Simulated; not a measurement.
# SbB3, a composed functional: a self-consistent calculation at fixed positions

Program: an electronic-structure code (development build), plane waves with its own PAW datasets. The system is an isolated atom, molecule or cluster in a periodic box.

## Input

Lengths are in Å, energies in eV and positions fractional. Keys for the starting density, mixing and convergence are left out.

```yaml
crystal:
  lattice:
    - [11.565875, 0.0, 0.0]
    - [0.0, 13.182122, 0.0]
    - [0.0, 0.0, 13.027757]
  atoms:
    - { symbol: Sb, position: [0.454087788, 0.49144309, 0.469131242] }
    - { symbol: B, position: [0.491008717, 0.501452068, 0.596866703] }
    - { symbol: B, position: [0.545912212, 0.398412513, 0.427866306] }
    - { symbol: B, position: [0.469436778, 0.601587487, 0.403133297] }
kpoints:
  mp_grid: { grid: [1, 1, 1], shift: [0.0, 0.0, 0.0] }
magnetization:
  spin_polarized: false
scf:
  occupations: { method: gaussian, width: 0.0108 }
  lower_state_search: "off"
hamiltonian:
  pseudopotentials: { kind: paw }
  xc: { exchange: r2scan, correlation: pbe }
basis:
  ecutwfc: 500
```

## Result

- Free energy: -6944.6291 eV per cell, -1736.1573 eV per atom (its zero depends on the PAW datasets)
- Energy extrapolated to zero smearing: -6944.6291 eV per cell
- Valence electrons: 24
- k-points at the start of the run: 1
- Spin: not polarised

Electrons near each atom are the smooth valence density's integral over a sphere (radii in Å: Sb 1.40, B 1.15). The spheres may overlap, only waves up to 11 Å⁻¹ are summed, and the values aren't ionic charges.

| Atom | Electrons |
|---|---|
| Sb 1 | 14.71 |
| B 2 | 2.83 |
| B 3 | 2.87 |
| B 4 | 2.90 |

Long-wave Fourier components of the smooth valence density, as its integral over the cell times exp(-iG·r), in electrons:

| h k l | d, Å | Re | Im |
|---|---|---|---|
| 0 1 0 | 13.182 | -21.8 | -0.73 |
| 0 0 1 | 13.028 | -21.3 | -4.03 |
| 1 0 0 | 11.566 | -22.1 | -3.83 |
| 0 1 1 | 9.266 | 19.6 | 4.10 |
| 0 1 -1 | 9.266 | 19.5 | -2.40 |
| 1 1 0 | 8.694 | 20.8 | 4.41 |
| 1 -1 0 | 8.694 | 19.5 | 3.17 |
| 1 0 1 | 8.649 | 19.1 | 7.27 |
| 1 0 -1 | 8.649 | 20.3 | -0.04 |
| 1 1 1 | 7.231 | -18.1 | -7.66 |
| 1 1 -1 | 7.231 | -19.1 | -0.99 |
| 1 -1 1 | 7.231 | -16.8 | -5.41 |
| 1 -1 -1 | 7.231 | -18.2 | -0.28 |
| 0 2 0 | 6.591 | 16.7 | 1.34 |

This state isn't known to be the ground state.
